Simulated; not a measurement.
# Sb2Na2Ti2O, PBE +U: a self-consistent calculation at fixed positions

Program: an electronic-structure code (development build), plane waves with its own PAW datasets. The cell is strained, with displaced atoms. It was generated, and needn't be a real material.

## Input

Lengths are in Å, energies in eV and positions fractional. Keys for the starting density, mixing and convergence are left out.

```yaml
crystal:
  lattice:
    - [0.023088, 4.270694, -0.013074]
    - [4.189312, 0.023088, 0.025556]
    - [2.05525, 2.172956, -8.668868]
  atoms:
    - { symbol: Sb, position: [0.123534, 0.104981, 0.752493] }
    - { symbol: Sb, position: [0.879204, 0.898657, 0.244902] }
    - { symbol: Na, position: [0.314185, 0.315209, 0.367619] }
    - { symbol: Na, position: [0.696683, 0.686661, 0.631106] }
    - { symbol: Ti, position: [0.514324, 0.016361, 0.990288], spin: 1.0 }
    - { symbol: Ti, position: [0.029884, 0.491812, 0.997376], spin: 1.0 }
    - { symbol: O, position: [0.499674, 0.494215, 0.99773] }
kpoints:
  mp_grid: { grid: [4, 5, 2], shift: [0.0, 0.5, 0.5] }
magnetization:
  spin_polarized: true
scf:
  occupations: { method: fermi_dirac }
hamiltonian:
  pseudopotentials: { kind: paw }
  xc: pbe
  hubbard:
    projectors: all-electron-ortho-atomic
    sites: [{ species: Ti, l: d, u: 1.97, j: 0.77 }]
basis:
  ecutwfc: 420
```

## Result

- Free energy: -21511.3298 eV per cell, -3073.0471 eV per atom (its zero depends on the PAW datasets)
- Energy extrapolated to zero smearing: -21511.2973 eV per cell
- Valence electrons: 78
- k-points at the start of the run: 20
- Spin: collinear
- Total spin moment of the cell: about 1.9 μB

Electrons near each atom are the smooth valence density's integral over a sphere (radii in Å: Sb 1.40, Na 1.40, Ti 1.40, O 0.95). The spheres may overlap, only waves up to 11 Å⁻¹ are summed, and the values aren't ionic charges. The spin moments are the program's own, from other spheres that don't overlap.

| Atom | Electrons | Spin moment, μB |
|---|---|---|
| Sb 1 | 13.23 | -0.05 |
| Sb 2 | 13.19 | -0.06 |
| Na 3 | 8.26 | 0.00 |
| Na 4 | 8.26 | 0.00 |
| Ti 5 | 10.90 | 0.67 |
| Ti 6 | 10.88 | 0.59 |
| O 7 | 5.70 | -0.01 |

Long-wave Fourier components of the smooth valence density, as its integral over the cell times exp(-iG·r), in electrons:

| h k l | d, Å | Re | Im |
|---|---|---|---|
| 0 0 1 | 8.675 | 17.2 | 0.90 |
| 0 0 2 | 4.337 | -0.82 | 1.18 |
| 1 0 1 | 4.153 | 4.09 | -1.17 |
| 1 0 0 | 4.141 | 5.48 | -0.86 |
| 0 1 0 | 4.083 | 6.75 | -1.76 |
| 0 1 1 | 4.061 | 2.61 | -1.28 |
| 1 0 2 | 3.446 | -5.04 | -2.12 |
| 1 0 -1 | 3.425 | -5.20 | -0.66 |
| 0 1 -1 | 3.412 | -3.19 | -1.63 |
| 0 1 2 | 3.373 | -6.46 | -0.88 |
| 1 1 1 | 3.007 | 21.0 | 1.39 |
| 1 -1 0 | 2.974 | 21.0 | 1.15 |
| 0 0 3 | 2.892 | 27.4 | 1.92 |
| 1 1 0 | 2.845 | -16.1 | 2.78 |

This state isn't known to be the ground state.
